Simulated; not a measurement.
# Nd2O3, PBEsol +U with spin-orbit coupling: a self-consistent calculation at fixed positions

Program: an electronic-structure code (development build), plane waves with its own PAW datasets. The cell matches entry 1010281 of the Crystallography Open Database, at 1.036 times its volume per atom.

## Input

Lengths are in Å, energies in eV and positions fractional. Keys for the starting density, mixing and convergence are left out.

```yaml
crystal:
  lattice:
    - [3.885164, 0.0, 0.0]
    - [-1.942582, 3.364653, 0.0]
    - [0.0, 0.0, 6.080687]
  atoms:
    - { symbol: Nd, position: [0.3333, 0.6667, 0.25], spin: 3, spin_axis: [0.37907, -0.65831, -0.65033] }
    - { symbol: Nd, position: [0.6667, 0.3333, 0.75], spin: 3, spin_axis: [0.37907, -0.65831, -0.65033] }
    - { symbol: O, position: [0.25, 0.25, 0.0] }
    - { symbol: O, position: [0.75, 0.0, 0.0] }
    - { symbol: O, position: [0.0, 0.75, 0.0] }
kpoints:
  mp_grid: { grid: [5, 5, 3], shift: [0.0, 0.0, 0.5] }
magnetization:
  noncollinear: true
  spin_orbit: true
scf:
  occupations: { method: fermi_dirac, width: 0.0586 }
hamiltonian:
  pseudopotentials: { kind: paw_fr }
  xc: pbesol
  hubbard:
    projectors: all-electron-ortho-atomic
    sites: [{ species: Nd, l: f, u_eff: 6.2 }]
basis:
  ecutwfc: 420
```

## Result

- Free energy: -16160.7070 eV per cell, -3232.1414 eV per atom (its zero depends on the PAW datasets)
- Energy extrapolated to zero smearing: -16160.6860 eV per cell
- Valence electrons: 46
- k-points at the start of the run: 75
- Spin: spinor wavefunctions
- Total spin moment of the cell: about (0.2, -0.1, -6.1) μB

Electrons near each atom are the smooth valence density's integral over a sphere (radii in Å: Nd 1.40, O 0.95). The spheres may overlap, only waves up to 11 Å⁻¹ are summed, and the values aren't ionic charges. The spin moments are the program's own, under a smooth weight round each atom that overlaps its neighbours', so an atom can show some of a neighbour's spin and they needn't add up to the total.

| Atom | Electrons | Spin moment (x, y, z), μB |
|---|---|---|
| Nd 1 | 11.88 | 0.07, -0.04, -2.74 |
| Nd 2 | 11.88 | 0.12, -0.06, -2.73 |
| O 3 | 5.76 | 0.00, 0.00, -0.02 |
| O 4 | 5.76 | 0.00, 0.00, -0.02 |
| O 5 | 5.76 | 0.00, 0.00, -0.02 |

Eigenvalues of the Hubbard occupation matrices (spin and orbital together):

- Nd 1 4f: 0.01 0.01 0.01 0.01 0.01 0.02 0.02 0.02 0.03 0.03 0.04 0.99 0.99 0.99
- Nd 2 4f: 0.01 0.01 0.01 0.01 0.01 0.02 0.02 0.02 0.03 0.03 0.04 0.99 0.99 0.99

Long-wave Fourier components of the smooth valence density, as its integral over the cell times exp(-iG·r), in electrons:

| h k l | d, Å | Re | Im |
|---|---|---|---|
| 0 0 1 | 6.081 | 16.8 | 0.00 |
| 0 1 0 | 3.365 | -2.88 | 0.00 |
| 1 0 0 | 3.365 | -2.88 | 0.00 |
| 1 -1 0 | 3.365 | -2.89 | 0.00 |
| 0 0 2 | 3.040 | 0.22 | 0.00 |
| 0 1 1 | 2.944 | 15.3 | 0.00 |
| 0 1 -1 | 2.944 | -6.97 | 0.00 |
| 1 0 1 | 2.944 | -6.97 | 0.00 |
| 1 0 -1 | 2.944 | 15.3 | 0.00 |
| 1 -1 1 | 2.944 | 15.3 | 0.00 |
| 1 -1 -1 | 2.944 | -6.97 | 0.00 |
| 0 1 2 | 2.256 | 7.42 | 0.00 |
| 0 1 -2 | 2.256 | 7.55 | 0.00 |
| 1 0 2 | 2.256 | 7.55 | 0.00 |

This state isn't known to be the ground state. An open f shell has many self-consistent states, and a run often ends in a higher one.
